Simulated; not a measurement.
# S2Sn, a composed functional: a self-consistent calculation at fixed positions

Program: an electronic-structure code (development build), plane waves with its own PAW datasets. The cell matches entry 7038075 of the Crystallography Open Database, at 0.999 times its volume per atom.

## Input

Lengths are in Å, energies in eV and positions fractional. Keys for the starting density, mixing and convergence are left out.

```yaml
crystal:
  lattice:
    - [3.53357496, 0.0, 0.0]
    - [-1.76678748, 3.0601621, 0.0]
    - [0.0, 0.0, 5.06696033]
  atoms:
    - { symbol: S, position: [0.3333, 0.6667, 0.7161] }
    - { symbol: S, position: [0.6667, 0.3333, 0.2839] }
    - { symbol: Sn, position: [0.0, 0.0, 0.0] }
kpoints:
  mp_grid: { grid: [6, 6, 4], shift: [0.0, 0.0, 0.5] }
magnetization:
  spin_polarized: false
scf:
  occupations: { method: fermi_dirac }
  lower_state_search: "off"
hamiltonian:
  pseudopotentials: { kind: paw }
  xc: { exchange: r2scan, correlation: pbe }
basis:
  ecutwfc: 500
```

## Result

- Free energy: -7851.2579 eV per cell, -2617.0860 eV per atom (its zero depends on the PAW datasets)
- Energy extrapolated to zero smearing: -7851.2579 eV per cell
- Valence electrons: 26
- k-points at the start of the run: 42
- Spin: not polarised

Electrons near each atom are the smooth valence density's integral over a sphere (radii in Å: S 1.32, Sn 1.40). The spheres may overlap, only waves up to 11 Å⁻¹ are summed, and the values aren't ionic charges.

| Atom | Electrons |
|---|---|
| S 1 | 5.51 |
| S 2 | 5.51 |
| Sn 3 | 12.40 |

Long-wave Fourier components of the smooth valence density, as its integral over the cell times exp(-iG·r), in electrons:

| h k l | d, Å | Re | Im |
|---|---|---|---|
| 0 0 1 | 5.067 | 9.19 | 0.00 |
| 1 -1 0 | 3.060 | 5.47 | 0.00 |
| 0 1 0 | 3.060 | 5.47 | 0.00 |
| 1 0 0 | 3.060 | 5.47 | 0.00 |
| 1 -1 1 | 2.619 | 4.07 | 0.00 |
| 1 -1 -1 | 2.619 | 11.0 | 0.00 |
| 0 1 1 | 2.619 | 4.07 | 0.00 |
| 0 1 -1 | 2.619 | 11.0 | 0.00 |
| 1 0 1 | 2.619 | 11.0 | 0.00 |
| 1 0 -1 | 2.619 | 4.07 | 0.00 |
| 0 0 2 | 2.534 | 3.51 | 0.00 |
| 1 -1 2 | 1.952 | 6.13 | 0.00 |
| 1 -1 -2 | 1.952 | 5.37 | 0.00 |
| 0 1 2 | 1.952 | 6.13 | 0.00 |

This state isn't known to be the ground state.
